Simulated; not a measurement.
# Te4CdAl2, PBE: a self-consistent calculation at fixed positions

Program: an electronic-structure code (development build), plane waves with its own PAW datasets. The cell is a slab in vacuum. It was generated, and needn't be a real material.

## Input

Lengths are in Å, energies in eV and positions fractional. Keys for the starting density, mixing and convergence are left out.

```yaml
crystal:
  lattice:
    - [7.310655, 0.0, 0.0]
    - [2.372438, 5.375096, 0.0]
    - [0.0, 0.0, 22.57032027]
  atoms:
    - { symbol: Te, position: [0.951552, 0.259462, 0.52419342] }
    - { symbol: Te, position: [0.367004, 0.569525, 0.46401793] }
    - { symbol: Te, position: [0.793905, 0.79851, 0.41209892] }
    - { symbol: Te, position: [0.588783, 0.959498, 0.58790108] }
    - { symbol: Cd, position: [0.116931, 0.978738, 0.435361] }
    - { symbol: Al, position: [0.682376, 0.658187, 0.50244171] }
    - { symbol: Al, position: [0.281457, 0.398871, 0.55441037] }
kpoints:
  mp_grid: { grid: [3, 4, 1], shift: [0.0, 0.0, 0.0] }
magnetization:
  spin_polarized: false
scf:
  occupations: { method: fermi_dirac }
hamiltonian:
  pseudopotentials: { kind: paw }
  xc: pbe
basis:
  ecutwfc: 420
```

## Result

- Free energy: -37248.1123 eV per cell, -5321.1589 eV per atom (its zero depends on the PAW datasets)
- Energy extrapolated to zero smearing: -37248.0544 eV per cell
- Valence electrons: 90
- k-points at the start of the run: 7
- Spin: not polarised

Electrons near each atom are the smooth valence density's integral over a sphere (radii in Å: Te 1.40, Cd 1.40, Al 1.40). The spheres may overlap, only waves up to 11 Å⁻¹ are summed, and the values aren't ionic charges.

| Atom | Electrons |
|---|---|
| Te 1 | 14.24 |
| Te 2 | 14.32 |
| Te 3 | 14.16 |
| Te 4 | 14.14 |
| Cd 5 | 18.86 |
| Al 6 | 2.38 |
| Al 7 | 1.85 |

Long-wave Fourier components of the smooth valence density, as the integral over the cell of the density times exp(-iG·r), in electrons:

| h k l | d, Å | Re | Im |
|---|---|---|---|
| 0 0 1 | 22.570 | -81.8 | -7.97 |
| 0 0 2 | 11.285 | 60.0 | 14.4 |
| 0 0 3 | 7.523 | -31.6 | -18.1 |
| 1 0 0 | 6.688 | 7.99 | 2.88 |
| 1 0 1 | 6.412 | -12.1 | -10.5 |
| 1 0 -1 | 6.412 | -4.38 | 8.58 |
| 1 0 2 | 5.754 | 16.4 | 11.6 |
| 1 0 -2 | 5.754 | 0.89 | -19.3 |
| 0 0 4 | 5.643 | 4.62 | 18.6 |
| 1 1 0 | 5.384 | 4.08 | -6.11 |
| 0 1 0 | 5.375 | 19.1 | 11.2 |
| 1 1 1 | 5.237 | -5.55 | -1.76 |
| 1 1 -1 | 5.237 | -6.85 | 15.8 |
| 0 1 1 | 5.229 | -6.17 | -8.43 |

This state isn't known to be the ground state.
